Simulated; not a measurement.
# Cu2Sb2Li4, PBE +U: a self-consistent calculation at fixed positions

Program: an electronic-structure code (development build), plane waves with its own PAW datasets. The cell is a known structure type with other elements put in, at an estimated volume. It was generated, and needn't be a real material.

## Input

Lengths are in Å, energies in eV and positions fractional. Keys for the starting density, mixing and convergence are left out.

```yaml
crystal:
  lattice:
    - [0.0, 3.163989, 3.163989]
    - [3.163989, 0.0, 3.163989]
    - [6.327978, 6.327978, 0.0]
  atoms:
    - { symbol: Cu, position: [0.75, 0.75, 0.375], spin: 1.0 }
    - { symbol: Cu, position: [0.75, 0.75, 0.875], spin: 1.0 }
    - { symbol: Sb, position: [0.0, 0.0, 0.0] }
    - { symbol: Sb, position: [0.0, 0.0, 0.5] }
    - { symbol: Li, position: [0.25, 0.25, 0.125] }
    - { symbol: Li, position: [0.25, 0.25, 0.625] }
    - { symbol: Li, position: [0.5, 0.5, 0.25] }
    - { symbol: Li, position: [0.5, 0.5, 0.75] }
kpoints:
  mp_grid: { grid: [5, 5, 3], shift: [0.0, 0.0, 0.5] }
magnetization:
  spin_polarized: true
scf:
  occupations: { method: fermi_dirac, width: 0.0163 }
hamiltonian:
  pseudopotentials: { kind: paw }
  xc: pbe
  hubbard:
    sites: [{ species: Cu, l: d, u_eff: 6.29 }]
    projectors: all-electron-ortho-atomic
basis:
  ecutwfc: 420
```

## Result

- Free energy: -27040.6896 eV per cell, -3380.0862 eV per atom (its zero depends on the PAW datasets)
- Energy extrapolated to zero smearing: -27040.6896 eV per cell
- Valence electrons: 80
- k-points at the start of the run: 24
- Spin: collinear, with every site's spin moment under 0.01 μB

Electrons near each atom are the smooth valence density's integral over a sphere (radii in Å: Cu 1.40, Sb 1.40, Li 1.40). The spheres may overlap, only waves up to 11 Å⁻¹ are summed, and the values aren't ionic charges.

| Atom | Electrons |
|---|---|
| Cu 1 | 18.51 |
| Cu 2 | 18.51 |
| Sb 3 | 13.27 |
| Sb 4 | 13.27 |
| Li 5 | 2.94 |
| Li 6 | 2.94 |
| Li 7 | 2.69 |
| Li 8 | 2.69 |

Long-wave Fourier components of the smooth valence density, as its integral over the cell times exp(-iG·r), in electrons:

| h k l | d, Å | Re | Im |
|---|---|---|---|
| 1 0 0 | 3.654 | 16.6 | 27.5 |
| 0 0 2 | 3.654 | 16.6 | 27.5 |
| 0 1 0 | 3.654 | 16.6 | 27.5 |
| 1 1 2 | 3.654 | 16.6 | -27.5 |
| 1 0 2 | 3.164 | -11.4 | 0.00 |
| 0 1 2 | 3.164 | -11.4 | 0.00 |
| 1 1 0 | 3.164 | -11.4 | 0.00 |
| 1 -1 0 | 2.237 | 44.2 | 0.00 |
| 0 1 -2 | 2.237 | 44.3 | 0.00 |
| 1 0 -2 | 2.237 | 44.3 | 0.00 |
| 1 1 4 | 2.237 | 44.3 | 0.00 |
| 2 1 2 | 2.237 | 44.2 | 0.00 |
| 1 2 2 | 2.237 | 44.2 | 0.00 |
| 0 1 4 | 1.908 | 8.04 | -19.0 |

This state isn't known to be the ground state.
